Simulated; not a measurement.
# Se6KWCs2, r2SCAN: a self-consistent calculation at fixed positions

Program: an electronic-structure code (development build), plane waves with its own PAW datasets. The cell is a known structure type with other elements put in, at an estimated volume. It was generated, and needn't be a real material.

## Input

Lengths are in Å, energies in eV and positions fractional. Keys for the starting density, mixing and convergence are left out.

```yaml
crystal:
  lattice:
    - [0.0, 5.078351, 5.078351]
    - [5.078351, 0.0, 5.078351]
    - [5.078351, 5.078351, 0.0]
  atoms:
    - { symbol: Se, position: [0.785, 0.215, 0.215] }
    - { symbol: Se, position: [0.215, 0.785, 0.215] }
    - { symbol: Se, position: [0.215, 0.785, 0.785] }
    - { symbol: Se, position: [0.785, 0.215, 0.785] }
    - { symbol: Se, position: [0.215, 0.215, 0.785] }
    - { symbol: Se, position: [0.785, 0.785, 0.215] }
    - { symbol: K, position: [0.5, 0.5, 0.5] }
    - { symbol: W, position: [0.0, 0.0, 0.0] }
    - { symbol: Cs, position: [0.25, 0.25, 0.25] }
    - { symbol: Cs, position: [0.75, 0.75, 0.75] }
kpoints:
  mp_grid: { grid: [3, 3, 3], shift: [0.0, 0.0, 0.0] }
magnetization:
  spin_polarized: false
scf:
  occupations: { method: fermi_dirac }
  lower_state_search: "off"
hamiltonian:
  pseudopotentials: { kind: paw }
  xc: r2scan
basis:
  ecutwfc: 500
```

## Result

- Free energy: -56179.5956 eV per cell, -5617.9596 eV per atom (its zero depends on the PAW datasets)
- Energy extrapolated to zero smearing: -56179.4447 eV per cell
- Valence electrons: 137
- k-points at the start of the run: 4
- Spin: not polarised

Electrons near each atom are the smooth valence density's integral over a sphere (radii in Å: Se 1.40, K 1.40, W 1.40, Cs 1.40). The spheres may overlap, only waves up to 11 Å⁻¹ are summed, and the values aren't ionic charges.

| Atom | Electrons |
|---|---|
| Se 1 | 15.39 |
| Se 2 | 15.39 |
| Se 3 | 15.39 |
| Se 4 | 15.39 |
| Se 5 | 15.39 |
| Se 6 | 15.39 |
| K 7 | 8.02 |
| W 8 | 14.06 |
| Cs 9 | 6.73 |
| Cs 10 | 6.73 |

Long-wave Fourier components of the smooth valence density, as its integral over the cell times exp(-iG·r), in electrons:

| h k l | d, Å | Re | Im |
|---|---|---|---|
| 0 0 1 | 5.864 | 22.8 | 0.00 |
| 0 1 0 | 5.864 | 22.8 | 0.00 |
| 1 0 0 | 5.864 | 22.8 | 0.00 |
| 1 1 1 | 5.864 | 22.8 | 0.00 |
| 0 1 1 | 5.078 | 36.4 | 0.00 |
| 1 0 1 | 5.078 | 36.4 | 0.00 |
| 1 1 0 | 5.078 | 36.4 | 0.00 |
| 0 1 -1 | 3.591 | 3.04 | 0.00 |
| 1 0 -1 | 3.591 | 3.04 | 0.00 |
| 1 1 2 | 3.591 | 3.04 | 0.00 |
| 1 2 1 | 3.591 | 3.04 | 0.00 |
| 1 -1 0 | 3.591 | 3.04 | 0.00 |
| 2 1 1 | 3.591 | 3.04 | 0.00 |
| 0 1 2 | 3.062 | -1.51 | 0.00 |

This state isn't known to be the ground state.
